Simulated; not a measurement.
# W2Co4, PBE: a self-consistent calculation at fixed positions

Program: an electronic-structure code (development build), plane waves with its own PAW datasets. The cell is a known structure type with other elements put in, then strained and with its atoms displaced. It was generated, and needn't be a real material.

## Input

Lengths are in Å, energies in eV and positions fractional. Keys for the starting density, mixing and convergence are left out.

```yaml
crystal:
  lattice:
    - [0.01842, 3.487092, 3.463091]
    - [3.447964, 0.017928, 3.463583]
    - [3.417164, 3.456783, 0.048729]
  atoms:
    - { symbol: W, position: [0.0808, 0.971027, 0.982592] }
    - { symbol: W, position: [0.186408, 0.26218, 0.257441] }
    - { symbol: Co, position: [0.598626, 0.648897, 0.637668] }
    - { symbol: Co, position: [0.161535, 0.677548, 0.643425] }
    - { symbol: Co, position: [0.592832, 0.739867, 0.120063] }
    - { symbol: Co, position: [0.610734, 0.136445, 0.63417] }
kpoints:
  mp_grid: { grid: [5, 5, 5], shift: [0.0, 0.0, 0.5] }
magnetization:
  spin_polarized: false
scf:
  occupations: { method: fermi_dirac }
  lower_state_search: "off"
hamiltonian:
  pseudopotentials: { kind: paw }
  xc: pbe
basis:
  ecutwfc: 420
```

## Result

- Free energy: -41271.7760 eV per cell, -6878.6293 eV per atom (its zero depends on the PAW datasets)
- Energy extrapolated to zero smearing: -41271.6314 eV per cell
- Valence electrons: 96
- k-points at the start of the run: 63
- Spin: not polarised

Electrons near each atom are the smooth valence density's integral over a sphere (radii in Å: W 1.40, Co 1.39). The spheres may overlap, only waves up to 11 Å⁻¹ are summed, and the values aren't ionic charges.

| Atom | Electrons |
|---|---|
| W 1 | 12.46 |
| W 2 | 12.36 |
| Co 3 | 17.24 |
| Co 4 | 17.36 |
| Co 5 | 17.27 |
| Co 6 | 17.10 |

Long-wave Fourier components of the smooth valence density, as its integral over the cell times exp(-iG·r), in electrons:

| h k l | d, Å | Re | Im |
|---|---|---|---|
| 1 1 1 | 4.007 | -20.8 | 1.14 |
| 0 1 0 | 3.979 | 2.36 | 19.9 |
| 1 0 0 | 3.978 | -14.8 | -0.31 |
| 0 0 1 | 3.932 | -8.13 | 14.4 |
| 1 0 1 | 3.463 | 2.89 | -7.36 |
| 1 1 0 | 3.438 | 0.45 | -5.70 |
| 0 1 1 | 3.423 | 1.14 | 1.94 |
| 2 1 1 | 2.457 | 12.3 | 4.88 |
| 1 2 1 | 2.443 | -1.32 | -15.3 |
| 1 -1 0 | 2.439 | 4.26 | 8.44 |
| 1 1 2 | 2.430 | 8.55 | -1.81 |
| 0 1 -1 | 2.423 | 13.5 | 4.84 |
| 1 0 -1 | 2.409 | 8.99 | 2.86 |
| 2 1 2 | 2.093 | 8.85 | -23.7 |

This state isn't known to be the ground state.
